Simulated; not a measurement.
# Hg8Ba4, PBE: a self-consistent calculation at fixed positions

Program: an electronic-structure code (development build), plane waves with its own PAW datasets. The cell is a known structure type with other elements put in, then strained and with its atoms displaced. It was generated, and needn't be a real material.

## Input

Lengths are in Å, energies in eV and positions fractional. Keys for the starting density, mixing and convergence are left out.

```yaml
crystal:
  lattice:
    - [8.282113, 0.040352, -0.1652]
    - [0.024762, 5.243633, -0.051941]
    - [-0.191128, -0.097925, 9.491613]
  atoms:
    - { symbol: Hg, position: [0.056244, 0.283781, 0.178754] }
    - { symbol: Hg, position: [0.451176, 0.747749, 0.68614] }
    - { symbol: Hg, position: [0.548518, 0.197534, 0.340055] }
    - { symbol: Hg, position: [0.947951, 0.748074, 0.841284] }
    - { symbol: Ba, position: [0.270614, 0.242682, 0.89427] }
    - { symbol: Ba, position: [0.2702, 0.790807, 0.40043] }
    - { symbol: Ba, position: [0.760737, 0.263547, 0.627154] }
    - { symbol: Ba, position: [0.717622, 0.76826, 0.119475] }
    - { symbol: Hg, position: [0.648658, 0.254441, 0.919559] }
    - { symbol: Hg, position: [0.840757, 0.742544, 0.417847] }
    - { symbol: Hg, position: [0.157885, 0.204293, 0.5707] }
    - { symbol: Hg, position: [0.367197, 0.750495, 0.104019] }
kpoints:
  mp_grid: { grid: [2, 4, 2], shift: [0.5, 0.5, 0.0] }
magnetization:
  spin_polarized: false
scf:
  occupations: { method: fermi_dirac }
  lower_state_search: "off"
hamiltonian:
  pseudopotentials: { kind: paw }
  xc: pbe
basis:
  ecutwfc: 420
```

## Result

- Free energy: -134308.4345 eV per cell, -11192.3695 eV per atom (its zero depends on the PAW datasets)
- Energy extrapolated to zero smearing: -134308.2463 eV per cell
- Valence electrons: 200
- k-points at the start of the run: 8
- Spin: not polarised

Electrons near each atom are the smooth valence density's integral over a sphere (radii in Å: Hg 1.40, Ba 1.40). The spheres may overlap, only waves up to 11 Å⁻¹ are summed, and the values aren't ionic charges.

| Atom | Electrons |
|---|---|
| Hg 1 | 18.50 |
| Hg 2 | 18.55 |
| Hg 3 | 18.56 |
| Hg 4 | 18.52 |
| Ba 5 | 7.39 |
| Ba 6 | 7.46 |
| Ba 7 | 7.41 |
| Ba 8 | 7.45 |
| Hg 9 | 18.63 |
| Hg 10 | 18.58 |
| Hg 11 | 18.62 |
| Hg 12 | 18.65 |

Long-wave Fourier components of the smooth valence density, as its integral over the cell times exp(-iG·r), in electrons:

| h k l | d, Å | Re | Im |
|---|---|---|---|
| 0 0 1 | 9.485 | -0.96 | -2.73 |
| 1 0 0 | 8.277 | -7.08 | 0.70 |
| 1 0 -1 | 6.363 | -3.04 | 1.75 |
| 1 0 1 | 6.116 | -7.30 | 3.22 |
| 0 1 0 | 5.243 | 7.28 | 1.78 |
| 0 0 2 | 4.742 | 0.07 | 4.13 |
| 0 1 -1 | 4.628 | -0.34 | 2.76 |
| 0 1 1 | 4.550 | -16.4 | 0.41 |
| 1 1 0 | 4.447 | -8.95 | -6.49 |
| 1 -1 0 | 4.411 | -3.31 | -0.80 |
| 1 0 -2 | 4.188 | 41.3 | 0.45 |
| 2 0 0 | 4.138 | 10.0 | 1.25 |
| 1 1 -1 | 4.087 | 17.2 | -5.42 |
| 1 0 2 | 4.046 | -35.1 | 3.50 |

This state isn't known to be the ground state.
